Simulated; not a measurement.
# Hf2Co4, PBEsol: a self-consistent calculation at fixed positions

Program: an electronic-structure code (development build), plane waves with its own PAW datasets. The cell is a known structure type with other elements put in, at an estimated volume. It was generated, and needn't be a real material.

## Input

Lengths are in Å, energies in eV and positions fractional. Keys for the starting density, mixing and convergence are left out.

```yaml
crystal:
  lattice:
    - [0.0, 3.539282, 3.539282]
    - [3.539282, 0.0, 3.539282]
    - [3.539282, 3.539282, 0.0]
  atoms:
    - { symbol: Hf, position: [0.0, 0.0, 0.0] }
    - { symbol: Hf, position: [0.25, 0.25, 0.25] }
    - { symbol: Co, position: [0.625, 0.625, 0.625] }
    - { symbol: Co, position: [0.125, 0.625, 0.625] }
    - { symbol: Co, position: [0.625, 0.625, 0.125] }
    - { symbol: Co, position: [0.625, 0.125, 0.625] }
kpoints:
  mp_grid: { grid: [5, 5, 5], shift: [0.0, 0.0, 0.0] }
magnetization:
  spin_polarized: false
scf:
  occupations: { method: fermi_dirac, width: 0.1378 }
  lower_state_search: "off"
hamiltonian:
  pseudopotentials: { kind: paw }
  xc: pbesol
basis:
  ecutwfc: 420
```

## Result

- Free energy: -51569.8716 eV per cell, -8594.9786 eV per atom (its zero depends on the PAW datasets)
- Energy extrapolated to zero smearing: -51569.5750 eV per cell
- Valence electrons: 120
- k-points at the start of the run: 10
- Spin: not polarised

Electrons near each atom are the smooth valence density's integral over a sphere (radii in Å: Hf 1.40, Co 1.39). The spheres may overlap, only waves up to 11 Å⁻¹ are summed, and the values aren't ionic charges.

| Atom | Electrons |
|---|---|
| Hf 1 | 23.83 |
| Hf 2 | 23.83 |
| Co 3 | 16.84 |
| Co 4 | 16.84 |
| Co 5 | 16.84 |
| Co 6 | 16.84 |

Long-wave Fourier components of the smooth valence density, as its integral over the cell times exp(-iG·r), in electrons:

| h k l | d, Å | Re | Im |
|---|---|---|---|
| 0 0 1 | 4.087 | 0.22 | -0.22 |
| 0 1 0 | 4.087 | 0.22 | -0.22 |
| 1 0 0 | 4.087 | 0.22 | -0.22 |
| 1 1 1 | 4.087 | 0.22 | 0.22 |
| 0 1 -1 | 2.503 | 30.2 | 0.00 |
| 1 0 -1 | 2.503 | 30.2 | 0.00 |
| 1 1 2 | 2.503 | 30.2 | 0.00 |
| 1 2 1 | 2.503 | 30.2 | 0.00 |
| 1 -1 0 | 2.503 | 30.2 | 0.00 |
| 2 1 1 | 2.503 | 30.2 | 0.00 |
| 0 1 2 | 2.134 | 27.3 | 27.3 |
| 0 2 1 | 2.134 | 27.3 | 27.3 |
| 1 0 2 | 2.134 | 27.3 | 27.3 |
| 1 1 -1 | 2.134 | 27.3 | -27.3 |

This state isn't known to be the ground state.
